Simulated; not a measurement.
# ScInAg2, PBE with spin-orbit coupling: a self-consistent calculation at fixed positions

Program: an electronic-structure code (development build), plane waves with its own PAW datasets. The cell is strained, with displaced atoms. It was generated, and needn't be a real material.

## Input

Lengths are in Å, energies in eV and positions fractional. Keys for the starting density, mixing and convergence are left out.

```yaml
crystal:
  lattice:
    - [-0.002229, 3.414569, 3.413835]
    - [3.41016, -7.8e-05, 3.411684]
    - [3.410794, 3.413052, -0.000712]
  atoms:
    - { symbol: Sc, position: [0.477394, 0.497307, 0.500214] }
    - { symbol: In, position: [0.969697, 0.977805, 0.991338] }
    - { symbol: Ag, position: [0.216795, 0.2545, 0.212708] }
    - { symbol: Ag, position: [0.71251, 0.717776, 0.780217] }
kpoints:
  mp_grid: { grid: [5, 5, 5], shift: [0.0, 0.0, 0.0] }
magnetization:
  noncollinear: true
  spin_orbit: true
scf:
  occupations: { method: fermi_dirac }
hamiltonian:
  pseudopotentials: { kind: paw_fr }
  xc: pbe
basis:
  ecutwfc: 420
```

## Result

- Free energy: -22922.6349 eV per cell, -5730.6587 eV per atom (its zero depends on the PAW datasets)
- Energy extrapolated to zero smearing: -22922.6070 eV per cell
- Valence electrons: 62
- k-points at the start of the run: 63
- Spin: spinor wavefunctions, with every site's spin moment under 0.01 μB

Electrons near each atom are the smooth valence density's integral over a sphere (radii in Å: Sc 1.40, In 1.40, Ag 1.40). The spheres may overlap, only waves up to 11 Å⁻¹ are summed, and the values aren't ionic charges.

| Atom | Electrons |
|---|---|
| Sc 1 | 9.46 |
| In 2 | 11.51 |
| Ag 3 | 18.14 |
| Ag 4 | 18.14 |

Long-wave Fourier components of the smooth valence density, as the integral over the cell of the density times exp(-iG·r), in electrons:

| h k l | d, Å | Re | Im |
|---|---|---|---|
| 1 0 0 | 3.943 | 1.12 | 0.59 |
| 0 0 1 | 3.941 | 7.83 | 0.66 |
| 0 1 0 | 3.940 | -1.89 | 0.87 |
| 1 1 1 | 3.940 | -1.31 | 1.48 |
| 1 0 1 | 3.414 | -11.1 | -3.52 |
| 1 1 0 | 3.413 | -11.2 | -4.49 |
| 0 1 1 | 3.412 | -12.0 | -1.27 |
| 2 1 1 | 2.414 | 27.6 | 15.7 |
| 1 0 -1 | 2.414 | 30.9 | 5.57 |
| 1 -1 0 | 2.414 | 31.6 | 3.73 |
| 0 1 -1 | 2.413 | 30.8 | 1.88 |
| 1 1 2 | 2.413 | 29.1 | 10.2 |
| 1 2 1 | 2.412 | 29.2 | 12.3 |
| 2 0 1 | 2.059 | -2.51 | -0.56 |

This state isn't known to be the ground state.
